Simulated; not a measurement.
# MnO3Pb, PBEsol with spin-orbit coupling: a self-consistent calculation at fixed positions

Program: an electronic-structure code (development build), plane waves with its own PAW datasets. The cell is a known structure type with other elements put in, at an estimated volume. It was generated, and needn't be a real material.

## Input

Lengths are in Å, energies in eV and positions fractional. Keys for the starting density, mixing and convergence are left out.

```yaml
crystal:
  lattice:
    - [3.85001215, 0.0, 0.0]
    - [0.0, 3.85001215, 0.0]
    - [0.0, 0.0, 3.8823248]
  atoms:
    - { symbol: Mn, position: [0.5, 0.5, 0.51], spin: 4.5, spin_axis: [-0.78672, 0.61166, 0.08335] }
    - { symbol: O, position: [0.5, 0.0, 0.479] }
    - { symbol: O, position: [0.0, 0.5, 0.479] }
    - { symbol: O, position: [0.5, 0.5, 0.978] }
    - { symbol: Pb, position: [0.0, 0.0, 0.0] }
kpoints:
  mp_grid: { grid: [5, 5, 5], shift: [0.0, 0.0, 0.0] }
magnetization:
  noncollinear: true
  spin_orbit: true
scf:
  occupations: { method: gaussian, width: 0.0178 }
hamiltonian:
  pseudopotentials: { kind: paw_fr }
  xc: pbesol
basis:
  ecutwfc: 420
```

## Result

- Free energy: -17343.3354 eV per cell, -3468.6671 eV per atom (its zero depends on the PAW datasets)
- Energy extrapolated to zero smearing: -17343.3352 eV per cell
- Valence electrons: 47
- k-points at the start of the run: 125
- Spin: spinor wavefunctions
- Total spin moment of the cell: about (-2.4, 1.8, 0.2) μB

Electrons near each atom are the smooth valence density's integral over a sphere (radii in Å: Mn 1.40, O 0.95, Pb 1.40). The spheres may overlap, only waves up to 11 Å⁻¹ are summed, and the values aren't ionic charges. The spin moments are the program's own, under a smooth weight round each atom that overlaps its neighbours', so an atom can show some of a neighbour's spin and they needn't add up to the total.

| Atom | Electrons | Spin moment (x, y, z), μB |
|---|---|---|
| Mn 1 | 15.61 | -2.03, 1.58, 0.21 |
| O 2 | 5.63 | -0.24, 0.19, 0.03 |
| O 3 | 5.63 | -0.24, 0.19, 0.03 |
| O 4 | 5.64 | -0.27, 0.21, 0.03 |
| Pb 5 | 11.82 | -0.01, 0.01, 0.00 |

Long-wave Fourier components of the smooth valence density, as the integral over the cell of the density times exp(-iG·r), in electrons:

| h k l | d, Å | Re | Im |
|---|---|---|---|
| 0 0 1 | 3.882 | -7.34 | 0.12 |
| 0 1 0 | 3.850 | -7.38 | 0.00 |
| 1 0 0 | 3.850 | -7.38 | 0.00 |
| 0 1 1 | 2.734 | 12.2 | -1.20 |
| 0 1 -1 | 2.734 | 12.2 | 1.20 |
| 1 0 1 | 2.734 | 12.2 | -1.20 |
| 1 0 -1 | 2.734 | 12.2 | 1.20 |
| 1 1 0 | 2.722 | 12.1 | 0.00 |
| 1 -1 0 | 2.722 | 12.1 | 0.00 |
| 1 1 1 | 2.229 | 7.11 | 1.93 |
| 1 1 -1 | 2.229 | 7.11 | -1.93 |
| 1 -1 1 | 2.229 | 7.11 | 1.93 |
| 1 -1 -1 | 2.229 | 7.11 | -1.93 |
| 0 0 2 | 1.941 | 19.5 | 1.39 |

This state isn't known to be the ground state.
